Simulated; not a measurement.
# C2Tb, r2SCAN +U: a self-consistent calculation at fixed positions

Program: an electronic-structure code (development build), plane waves with its own PAW datasets. The cell is strained, with displaced atoms. It was generated, and needn't be a real material.

## Input

Lengths are in Å, energies in eV and positions fractional. Keys for the starting density, mixing and convergence are left out.

```yaml
crystal:
  lattice:
    - [0.015484, 3.742404, -0.00295]
    - [3.722449, 0.015484, 0.007697]
    - [1.862473, 1.881432, -3.159979]
  atoms:
    - { symbol: C, position: [0.376774, 0.397724, 0.206976], spin: 0.0 }
    - { symbol: C, position: [0.615929, 0.62768, 0.76764], spin: 0.0 }
    - { symbol: Tb, position: [0.0053, 0.997935, 0.995547], spin: 6.0 }
kpoints:
  mp_grid: { grid: [6, 6, 6], shift: [0.0, 0.5, 0.5] }
magnetization:
  spin_polarized: true
scf:
  occupations: { method: fermi_dirac, width: 0.1292 }
hamiltonian:
  pseudopotentials: { kind: paw }
  xc: r2scan
  hubbard:
    projectors: all-electron-ortho-atomic
    sites: [{ species: Tb, l: f, u_eff: 6.65 }]
basis:
  ecutwfc: 500
```

## Result

- Free energy: -10460.7507 eV per cell, -3486.9169 eV per atom (its zero depends on the PAW datasets)
- Energy extrapolated to zero smearing: -10460.7288 eV per cell
- Valence electrons: 27
- k-points at the start of the run: 108
- Spin: collinear
- Total spin moment of the cell: about 6.0 μB

Electrons near each atom are the smooth valence density's integral over a sphere (radii in Å: C 1.06, Tb 1.40). The spheres may overlap, only waves up to 11 Å⁻¹ are summed, and the values aren't ionic charges. The spin moments are the program's own, from other spheres that don't overlap.

| Atom | Electrons | Spin moment, μB |
|---|---|---|
| C 1 | 4.03 | -0.02 |
| C 2 | 4.03 | -0.02 |
| Tb 3 | 16.69 | 5.98 |

Eigenvalues of the Hubbard occupation matrices (spin up; spin down):

- Tb 3 4f: 1.00 1.00 1.00 1.00 1.00 1.00 1.00; 0.00 0.00 0.00 0.01 0.01 0.01 1.00

Long-wave Fourier components of the smooth valence density, as its integral over the cell times exp(-iG·r), in electrons:

| h k l | d, Å | Re | Im |
|---|---|---|---|
| 1 0 1 | 3.223 | 8.03 | -0.49 |
| 1 0 0 | 3.219 | 8.41 | -0.49 |
| 0 1 0 | 3.214 | 8.32 | 0.46 |
| 0 1 1 | 3.202 | 8.06 | 0.50 |
| 0 0 1 | 3.162 | 12.6 | 0.39 |
| 1 1 1 | 2.650 | 14.5 | 0.17 |
| 1 -1 0 | 2.628 | 14.3 | -0.05 |
| 1 1 0 | 2.033 | 7.96 | -0.17 |
| 1 1 2 | 2.029 | 8.40 | 0.35 |
| 1 -1 1 | 2.025 | 8.22 | -0.05 |
| 1 -1 -1 | 2.017 | 8.02 | -0.57 |
| 2 0 1 | 1.871 | 8.89 | -0.01 |
| 0 2 1 | 1.861 | 8.83 | 0.20 |
| 1 0 2 | 1.838 | 7.43 | 0.29 |

This state isn't known to be the ground state. An open f shell has many self-consistent states, and a run often ends in a higher one.
